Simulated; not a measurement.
# Dy2Sb4Cu2, PBE: a self-consistent calculation at fixed positions

Program: an electronic-structure code (development build), plane waves with its own PAW datasets. The cell is a known structure type with other elements put in, then strained and with its atoms displaced. It was generated, and needn't be a real material.

## Input

Lengths are in Å, energies in eV and positions fractional. Keys for the starting density, mixing and convergence are left out.

```yaml
crystal:
  lattice:
    - [4.16241, -0.0005, -0.001704]
    - [-0.0005, 4.160032, 0.00037]
    - [-0.004319, 0.000937, 10.559442]
  atoms:
    - { symbol: Dy, position: [0.24557, 0.219719, 0.251036] }
    - { symbol: Dy, position: [0.754461, 0.761922, 0.75397] }
    - { symbol: Sb, position: [0.759295, 0.234143, 0.991148] }
    - { symbol: Sb, position: [0.242141, 0.746239, 0.000179] }
    - { symbol: Sb, position: [0.718397, 0.746251, 0.333848] }
    - { symbol: Sb, position: [0.234192, 0.263509, 0.663724] }
    - { symbol: Cu, position: [0.746094, 0.244972, 0.491899] }
    - { symbol: Cu, position: [0.221636, 0.770136, 0.493499] }
kpoints:
  mp_grid: { grid: [4, 4, 2], shift: [0.0, 0.0, 0.5] }
magnetization:
  spin_polarized: false
scf:
  occupations: { method: fermi_dirac }
  lower_state_search: "off"
hamiltonian:
  pseudopotentials: { kind: paw }
  xc: pbe
basis:
  ecutwfc: 420
```

## Result

- Free energy: -60396.4489 eV per cell, -7549.5561 eV per atom (its zero depends on the PAW datasets)
- Energy extrapolated to zero smearing: -60395.6745 eV per cell
- Valence electrons: 138
- k-points at the start of the run: 16
- Spin: not polarised

Electrons near each atom are the smooth valence density's integral over a sphere (radii in Å: Dy 1.40, Sb 1.40, Cu 1.40). The spheres may overlap, only waves up to 11 Å⁻¹ are summed, and the values aren't ionic charges.

| Atom | Electrons |
|---|---|
| Dy 1 | 17.94 |
| Dy 2 | 17.90 |
| Sb 3 | 13.18 |
| Sb 4 | 13.18 |
| Sb 5 | 13.35 |
| Sb 6 | 13.26 |
| Cu 7 | 18.50 |
| Cu 8 | 18.51 |

Long-wave Fourier components of the smooth valence density, as its integral over the cell times exp(-iG·r), in electrons:

| h k l | d, Å | Re | Im |
|---|---|---|---|
| 0 0 1 | 10.559 | -22.7 | -1.04 |
| 0 0 2 | 5.280 | 13.5 | 5.39 |
| 1 0 0 | 4.162 | 3.46 | 0.09 |
| 0 1 0 | 4.160 | 6.29 | 0.21 |
| 1 0 -1 | 3.873 | 11.0 | -2.26 |
| 1 0 1 | 3.871 | -12.5 | 3.13 |
| 0 1 1 | 3.871 | -11.5 | -1.53 |
| 0 1 -1 | 3.870 | 9.29 | 3.09 |
| 0 0 3 | 3.520 | 8.30 | -2.16 |
| 1 0 -2 | 3.270 | 21.4 | 2.19 |
| 0 1 2 | 3.268 | -15.7 | 0.49 |
| 1 0 2 | 3.267 | -15.3 | -2.24 |
| 0 1 -2 | 3.267 | 15.8 | -1.37 |
| 1 -1 0 | 2.943 | -3.69 | -1.39 |

This state isn't known to be the ground state.
